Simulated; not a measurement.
# As4Pa2, PBE: a self-consistent calculation at fixed positions

Program: an electronic-structure code (development build), plane waves with its own PAW datasets. The cell is strained, with displaced atoms. It was generated, and needn't be a real material.

## Input

Lengths are in Å, energies in eV and positions fractional. Keys for the starting density, mixing and convergence are left out.

```yaml
crystal:
  lattice:
    - [4.016812, 0.018821, 0.053853]
    - [0.018821, 3.870644, -0.087076]
    - [0.110298, -0.178344, 8.268066]
  atoms:
    - { symbol: As, position: [0.017046, 0.50064, 0.324397] }
    - { symbol: As, position: [0.484546, 0.984926, 0.668533] }
    - { symbol: As, position: [0.000683, 0.984957, 0.997638] }
    - { symbol: As, position: [0.516356, 0.507787, 0.009014] }
    - { symbol: Pa, position: [0.000746, 0.519613, 0.725562] }
    - { symbol: Pa, position: [0.48267, 0.993795, 0.270911] }
kpoints:
  mp_grid: { grid: [5, 5, 2], shift: [0.5, 0.5, 0.5] }
magnetization:
  spin_polarized: false
scf:
  occupations: { method: fermi_dirac }
  lower_state_search: "off"
hamiltonian:
  pseudopotentials: { kind: paw }
  xc: pbe
basis:
  ecutwfc: 420
```

## Result

- Free energy: -46724.9377 eV per cell, -7787.4896 eV per atom (its zero depends on the PAW datasets)
- Energy extrapolated to zero smearing: -46724.8669 eV per cell
- Valence electrons: 86
- k-points at the start of the run: 25
- Spin: not polarised

Electrons near each atom are the smooth valence density's integral over a sphere (radii in Å: As 1.40, Pa 1.40). The spheres may overlap, only waves up to 11 Å⁻¹ are summed, and the values aren't ionic charges.

| Atom | Electrons |
|---|---|
| As 1 | 14.36 |
| As 2 | 14.35 |
| As 3 | 14.18 |
| As 4 | 14.18 |
| Pa 5 | 9.77 |
| Pa 6 | 9.81 |

Long-wave Fourier components of the smooth valence density, as its integral over the cell times exp(-iG·r), in electrons:

| h k l | d, Å | Re | Im |
|---|---|---|---|
| 0 0 1 | 8.260 | 11.7 | -0.92 |
| 0 0 2 | 4.130 | -3.78 | -1.90 |
| 1 0 0 | 4.016 | 0.07 | -2.10 |
| 0 1 0 | 3.868 | -0.02 | 3.97 |
| 1 0 1 | 3.651 | -0.36 | -4.30 |
| 1 0 -1 | 3.574 | 1.08 | 9.02 |
| 0 1 -1 | 3.564 | 1.10 | -7.52 |
| 0 1 1 | 3.445 | -1.65 | 9.52 |
| 1 0 2 | 2.919 | -0.32 | 18.1 |
| 0 1 -2 | 2.888 | -0.22 | 12.8 |
| 1 0 -2 | 2.841 | -0.82 | -12.7 |
| 1 1 0 | 2.800 | -7.92 | -1.43 |
| 1 -1 0 | 2.771 | -7.86 | -1.25 |
| 0 1 2 | 2.763 | 1.55 | -12.1 |

This state isn't known to be the ground state.
